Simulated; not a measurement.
# Sr2O2, PBE: a self-consistent calculation at fixed positions

Program: an electronic-structure code (development build), plane waves with its own PAW datasets. The system is an isolated atom, molecule or cluster in a periodic box.

## Input

Lengths are in Å, energies in eV and positions fractional. Keys for the starting density, mixing and convergence are left out.

```yaml
crystal:
  lattice:
    - [14.963417, 0.0, 0.0]
    - [0.0, 14.963417, 0.0]
    - [0.0, 0.0, 14.963417]
  atoms:
    - { symbol: Sr, position: [0.5, 0.5, 0.5] }
    - { symbol: Sr, position: [0.6693328, 0.3306672, 0.5] }
    - { symbol: O, position: [0.427864227, 0.428541558, 0.631241498] }
    - { symbol: O, position: [0.571458442, 0.427864227, 0.368758502] }
kpoints:
  mp_grid: { grid: [1, 1, 1], shift: [0.0, 0.0, 0.0] }
magnetization:
  spin_polarized: false
scf:
  occupations: { method: fermi_dirac, width: 0.0306 }
  lower_state_search: "off"
hamiltonian:
  pseudopotentials: { kind: paw }
  xc: pbe
basis:
  ecutwfc: 420
```

## Result

- Free energy: -8217.8297 eV per cell, -2054.4574 eV per atom (its zero depends on the PAW datasets)
- Energy extrapolated to zero smearing: -8217.8040 eV per cell
- Valence electrons: 32
- k-points at the start of the run: 1
- Spin: not polarised

Electrons near each atom are the smooth valence density's integral over a sphere (radii in Å: Sr 1.40, O 0.95). The spheres may overlap, only waves up to 11 Å⁻¹ are summed, and the values aren't ionic charges.

| Atom | Electrons |
|---|---|
| Sr 1 | 8.03 |
| Sr 2 | 7.91 |
| O 3 | 5.32 |
| O 4 | 5.37 |

Long-wave Fourier components of the smooth valence density, as its integral over the cell times exp(-iG·r), in electrons:

| h k l | d, Å | Re | Im |
|---|---|---|---|
| 0 0 1 | 14.963 | -26.8 | 0.03 |
| 0 1 0 | 14.963 | -25.2 | -13.7 |
| 1 0 0 | 14.963 | -25.2 | 7.89 |
| 0 1 1 | 10.581 | 20.8 | 11.5 |
| 0 1 -1 | 10.581 | 20.8 | 11.5 |
| 1 0 1 | 10.581 | 24.9 | -7.60 |
| 1 0 -1 | 10.581 | 16.5 | -7.59 |
| 1 1 0 | 10.581 | 27.8 | 5.13 |
| 1 -1 0 | 10.581 | 14.7 | -12.7 |
| 1 1 1 | 8.639 | -27.4 | -5.18 |
| 1 1 -1 | 8.639 | -20.0 | -1.66 |
| 1 -1 1 | 8.639 | -14.8 | 12.5 |
| 1 -1 -1 | 8.639 | -7.26 | 8.89 |
| 0 0 2 | 7.482 | 15.1 | -0.01 |

This state isn't known to be the ground state.
